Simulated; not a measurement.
# CdCrF6, PBE: a self-consistent calculation at fixed positions

Program: an electronic-structure code (development build), plane waves with its own PAW datasets. The cell is strained, with displaced atoms. It was generated, and needn't be a real material.

## Input

Lengths are in Å, energies in eV and positions fractional. Keys for the starting density, mixing and convergence are left out.

```yaml
crystal:
  lattice:
    - [2.50578, 4.300534, -0.017215]
    - [-2.453454, 4.270323, -0.037384]
    - [0.000968, -2.885726, 4.577092]
  atoms:
    - { symbol: Cd, position: [0.479622, 0.501191, 0.518766] }
    - { symbol: Cr, position: [0.970083, 0.046915, 0.001868] }
    - { symbol: F, position: [0.245554, 0.643387, 0.790698] }
    - { symbol: F, position: [0.954477, 0.231474, 0.794415] }
    - { symbol: F, position: [0.695371, 0.911549, 0.804866] }
    - { symbol: F, position: [0.775354, 0.413689, 0.261088] }
    - { symbol: F, position: [0.03641, 0.845706, 0.261366] }
    - { symbol: F, position: [0.362974, 0.050438, 0.204851] }
kpoints:
  mp_grid: { grid: [5, 5, 4], shift: [0.0, 0.5, 0.0] }
magnetization:
  spin_polarized: false
scf:
  occupations: { method: fermi_dirac, width: 0.0133 }
  lower_state_search: "off"
hamiltonian:
  pseudopotentials: { kind: paw }
  xc: pbe
basis:
  ecutwfc: 420
```

## Result

- Free energy: -16481.2959 eV per cell, -2060.1620 eV per atom (its zero depends on the PAW datasets)
- Energy extrapolated to zero smearing: -16481.2910 eV per cell
- Valence electrons: 76
- k-points at the start of the run: 51
- Spin: not polarised

Electrons near each atom are the smooth valence density's integral over a sphere (radii in Å: Cd 1.40, Cr 1.40, F 0.96). The spheres may overlap, only waves up to 11 Å⁻¹ are summed, and the values aren't ionic charges.

| Atom | Electrons |
|---|---|
| Cd 1 | 18.77 |
| Cr 2 | 16.95 |
| F 3 | 6.78 |
| F 4 | 6.78 |
| F 5 | 6.93 |
| F 6 | 6.72 |
| F 7 | 6.71 |
| F 8 | 6.76 |

Long-wave Fourier components of the smooth valence density, as its integral over the cell times exp(-iG·r), in electrons:

| h k l | d, Å | Re | Im |
|---|---|---|---|
| 0 0 1 | 4.559 | 1.31 | 1.11 |
| 1 0 0 | 4.116 | 2.04 | 1.28 |
| 1 1 -1 | 4.104 | 0.28 | -5.42 |
| 0 1 0 | 4.060 | 0.67 | -1.00 |
| 1 0 -1 | 3.648 | 24.6 | 4.17 |
| 0 1 -1 | 3.643 | 28.9 | 0.73 |
| 1 1 0 | 3.610 | 28.7 | -1.81 |
| 1 1 -2 | 2.689 | 18.5 | 2.19 |
| 1 0 1 | 2.681 | 19.5 | 1.68 |
| 0 1 1 | 2.651 | 21.1 | -5.77 |
| 2 1 -1 | 2.489 | 0.28 | 7.67 |
| 1 -1 0 | 2.479 | 11.8 | 5.00 |
| 1 2 -1 | 2.462 | 6.31 | 2.62 |
| 0 1 -2 | 2.317 | -4.92 | -4.76 |

This state isn't known to be the ground state.
